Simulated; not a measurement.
# Ag4Lu, a composed functional: a self-consistent calculation at fixed positions

Program: an electronic-structure code (development build), plane waves with its own PAW datasets. The cell is a crystal's, with a point defect. It was generated, and needn't be a real material.

## Input

Lengths are in Å, energies in eV and positions fractional. Keys for the starting density, mixing and convergence are left out.

```yaml
crystal:
  lattice:
    - [0.005162, -0.010382, 4.193184]
    - [3.372891, -3.359274, 2.109059]
    - [3.361446, 3.352991, -2.100778]
  atoms:
    - { symbol: Ag, position: [0.383526, 0.795394, 0.591793] }
    - { symbol: Ag, position: [0.223017, 0.359998, 0.800851] }
    - { symbol: Ag, position: [0.563947, 0.236525, 0.426598] }
    - { symbol: Lu, position: [0.801818, 0.615354, 0.188972] }
    - { symbol: Ag, position: [0.022202, 0.973595, 0.002958] }
kpoints:
  mp_grid: { grid: [5, 4, 4], shift: [0.0, 0.0, 0.5] }
magnetization:
  spin_polarized: false
scf:
  occupations: { method: fermi_dirac, width: 0.0105 }
  lower_state_search: "off"
hamiltonian:
  pseudopotentials: { kind: paw }
  xc:
    exchange: { pbe: { weight: 1.0, kappa: 1.256, mu: 0.213 } }
    correlation: lda
basis:
  ecutwfc: 420
```

## Result

- Free energy: -45391.9079 eV per cell, -9078.3816 eV per atom (its zero depends on the PAW datasets)
- Energy extrapolated to zero smearing: -45391.9073 eV per cell
- Valence electrons: 101
- k-points at the start of the run: 40
- Spin: not polarised

Electrons near each atom are the smooth valence density's integral over a sphere (radii in Å: Ag 1.40, Lu 1.40). The spheres may overlap, only waves up to 11 Å⁻¹ are summed, and the values aren't ionic charges.

| Atom | Electrons |
|---|---|
| Ag 1 | 18.18 |
| Ag 2 | 18.16 |
| Ag 3 | 18.18 |
| Lu 4 | 22.90 |
| Ag 5 | 18.18 |

Long-wave Fourier components of the smooth valence density, as its integral over the cell times exp(-iG·r), in electrons:

| h k l | d, Å | Re | Im |
|---|---|---|---|
| 0 1 0 | 4.755 | -4.30 | 3.65 |
| 0 0 1 | 4.746 | 1.14 | -2.99 |
| 1 1 0 | 3.563 | -3.87 | -1.19 |
| 1 1 -1 | 3.563 | -2.49 | -6.78 |
| 1 0 -1 | 3.556 | 0.17 | 6.76 |
| 1 0 0 | 3.547 | -1.15 | -2.08 |
| 0 1 1 | 3.367 | 9.43 | 10.4 |
| 0 1 -1 | 3.351 | -6.64 | -1.01 |
| 1 2 0 | 2.451 | 55.9 | 1.97 |
| 1 2 -1 | 2.447 | 9.37 | 6.15 |
| 1 0 -2 | 2.443 | -9.81 | -0.48 |
| 1 1 1 | 2.443 | -6.22 | 2.33 |
| 1 1 -2 | 2.442 | 56.2 | 2.01 |
| 1 -1 -1 | 2.441 | 54.1 | -0.37 |

This state isn't known to be the ground state.
